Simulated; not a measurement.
# Na4Sn8As8, r2SCAN: a self-consistent calculation at fixed positions

Program: an electronic-structure code (development build), plane waves with its own PAW datasets. The cell is strained, with displaced atoms. It was generated, and needn't be a real material.

## Input

Lengths are in Å, energies in eV and positions fractional. Keys for the starting density, mixing and convergence are left out.

```yaml
crystal:
  lattice:
    - [6.002245, 3.540643, -0.09997]
    - [-4.00953, 7.0952, 0.034604]
    - [-2.137324, 1.151847, 9.429427]
  atoms:
    - { symbol: Na, position: [0.014853, 0.939469, 0.990709] }
    - { symbol: Na, position: [0.996651, 0.506254, 0.017144] }
    - { symbol: Na, position: [0.475133, 0.240837, 0.990533] }
    - { symbol: Na, position: [0.524788, 0.729685, 0.00082] }
    - { symbol: Sn, position: [0.100546, 0.349967, 0.613274] }
    - { symbol: Sn, position: [0.052776, 0.842542, 0.638092] }
    - { symbol: Sn, position: [0.573725, 0.117061, 0.610492] }
    - { symbol: Sn, position: [0.615155, 0.609262, 0.631611] }
    - { symbol: Sn, position: [0.418688, 0.376373, 0.358033] }
    - { symbol: Sn, position: [0.415783, 0.925714, 0.363957] }
    - { symbol: Sn, position: [0.927376, 0.176038, 0.322773] }
    - { symbol: Sn, position: [0.892686, 0.681114, 0.360721] }
    - { symbol: As, position: [0.267112, 0.167437, 0.244771] }
    - { symbol: As, position: [0.160758, 0.7012, 0.193819] }
    - { symbol: As, position: [0.703319, 0.458148, 0.202902] }
    - { symbol: As, position: [0.738739, 0.964145, 0.265953] }
    - { symbol: As, position: [0.275093, 0.10603, 0.750667] }
    - { symbol: As, position: [0.256335, 0.556455, 0.768107] }
    - { symbol: As, position: [0.796971, 0.298904, 0.76449] }
    - { symbol: As, position: [0.848624, 0.778644, 0.753286] }
kpoints:
  mp_grid: { grid: [3, 3, 2], shift: [0.0, 0.0, 0.5] }
magnetization:
  spin_polarized: false
scf:
  occupations: { method: fermi_dirac }
  lower_state_search: "off"
hamiltonian:
  pseudopotentials: { kind: paw }
  xc: r2scan
basis:
  ecutwfc: 500
```

## Result

- Free energy: -93176.1801 eV per cell, -4658.8090 eV per atom (its zero depends on the PAW datasets)
- Energy extrapolated to zero smearing: -93176.0741 eV per cell
- Valence electrons: 268
- k-points at the start of the run: 9
- Spin: not polarised

Electrons near each atom are the smooth valence density's integral over a sphere (radii in Å: Na 1.40, Sn 1.40, As 1.40). The spheres may overlap, only waves up to 11 Å⁻¹ are summed, and the values aren't ionic charges.

| Atom | Electrons |
|---|---|
| Na 1 | 8.30 |
| Na 2 | 8.27 |
| Na 3 | 8.20 |
| Na 4 | 8.18 |
| Sn 5 | 12.35 |
| Sn 6 | 12.88 |
| Sn 7 | 12.21 |
| Sn 8 | 12.17 |
| Sn 9 | 12.30 |
| Sn 10 | 12.44 |
| Sn 11 | 12.38 |
| Sn 12 | 12.27 |
| As 13 | 14.60 |
| As 14 | 14.02 |
| As 15 | 14.09 |
| As 16 | 14.46 |
| As 17 | 14.23 |
| As 18 | 14.02 |
| As 19 | 14.02 |
| As 20 | 14.96 |

Long-wave Fourier components of the smooth valence density, as the integral over the cell of the density times exp(-iG·r), in electrons:

| h k l | d, Å | Re | Im |
|---|---|---|---|
| 0 0 1 | 9.401 | -22.6 | -3.77 |
| 0 1 0 | 7.949 | -0.54 | -2.41 |
| 1 0 0 | 6.889 | 11.1 | 1.14 |
| 0 1 1 | 6.859 | -11.5 | -1.88 |
| 1 0 -1 | 6.004 | -0.05 | -12.0 |
| 0 1 -1 | 5.502 | -7.54 | 15.3 |
| 1 1 0 | 5.342 | -13.8 | 16.0 |
| 1 0 1 | 5.197 | 8.16 | 4.23 |
| 1 -1 0 | 5.079 | 9.00 | -26.4 |
| 1 -1 -1 | 5.029 | -2.74 | -6.84 |
| 1 1 1 | 4.708 | 10.2 | -1.37 |
| 0 0 2 | 4.700 | -75.4 | -10.0 |
| 1 1 -1 | 4.584 | 14.3 | -0.94 |
| 0 1 2 | 4.503 | 1.94 | 20.7 |

This state isn't known to be the ground state.
